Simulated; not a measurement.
# S4Nb2Na2, PBEsol with spin-orbit coupling: a self-consistent calculation at fixed positions

Program: an electronic-structure code (development build), plane waves with its own PAW datasets. The cell is strained, with displaced atoms. It was generated, and needn't be a real material.

## Input

Lengths are in Å, energies in eV and positions fractional. Keys for the starting density, mixing and convergence are left out.

```yaml
crystal:
  lattice:
    - [1.728886, 2.899736, -0.00331]
    - [-1.735516, 2.903564, -0.030794]
    - [0.118557, -0.084935, 14.582134]
  atoms:
    - { symbol: S, position: [0.287091, 0.371515, 0.133619] }
    - { symbol: S, position: [0.714453, 0.575535, 0.642381] }
    - { symbol: S, position: [0.256008, 0.354973, 0.350609] }
    - { symbol: S, position: [0.60195, 0.73505, 0.847408] }
    - { symbol: Nb, position: [0.973831, 0.055214, 0.245932], spin: 1, spin_axis: [0.00813, -0.00582, 0.99995] }
    - { symbol: Nb, position: [0.038483, 0.007144, 0.754379], spin: 1, spin_axis: [0.00813, -0.00582, 0.99995] }
    - { symbol: Na, position: [0.956141, 0.010149, 0.983834] }
    - { symbol: Na, position: [0.947135, 0.047913, 0.51113] }
kpoints:
  mp_grid: { grid: [6, 6, 2], shift: [0.0, 0.0, 0.0] }
magnetization:
  noncollinear: true
  spin_orbit: true
scf:
  occupations: { method: cold, width: 0.2509 }
hamiltonian:
  pseudopotentials: { kind: paw_fr }
  xc: pbesol
basis:
  ecutwfc: 420
```

## Result

- Free energy: -15492.8158 eV per cell, -1936.6020 eV per atom (its zero depends on the PAW datasets)
- Energy extrapolated to zero smearing: -15492.8202 eV per cell
- Valence electrons: 68
- k-points at the start of the run: 72
- Spin: spinor wavefunctions, with every site's spin moment under 0.01 μB

Electrons near each atom are the smooth valence density's integral over a sphere (radii in Å: S 1.32, Nb 1.40, Na 1.40). The spheres may overlap, only waves up to 11 Å⁻¹ are summed, and the values aren't ionic charges.

| Atom | Electrons |
|---|---|
| S 1 | 5.41 |
| S 2 | 5.48 |
| S 3 | 5.52 |
| S 4 | 5.75 |
| Nb 5 | 11.45 |
| Nb 6 | 11.67 |
| Na 7 | 8.35 |
| Na 8 | 8.37 |

Long-wave Fourier components of the smooth valence density, as the integral over the cell of the density times exp(-iG·r), in electrons:

| h k l | d, Å | Re | Im |
|---|---|---|---|
| 0 0 1 | 14.580 | 0.80 | 1.76 |
| 0 0 2 | 7.290 | -11.5 | 0.14 |
| 0 0 3 | 4.860 | -1.43 | 3.02 |
| 0 0 4 | 3.645 | 17.4 | -1.25 |
| 0 1 0 | 2.977 | 20.0 | -5.10 |
| 1 0 0 | 2.972 | 22.4 | 2.46 |
| 0 1 -1 | 2.928 | 9.34 | 0.07 |
| 1 0 1 | 2.916 | -5.36 | -1.78 |
| 0 0 5 | 2.916 | 0.95 | 5.16 |
| 1 0 -1 | 2.907 | 3.86 | -0.60 |
| 0 1 1 | 2.906 | -5.90 | 4.27 |
| 1 1 0 | 2.901 | 20.5 | -2.34 |
| 1 1 -1 | 2.852 | -6.64 | -0.20 |
| 1 1 1 | 2.839 | 6.67 | 3.75 |

This state isn't known to be the ground state.
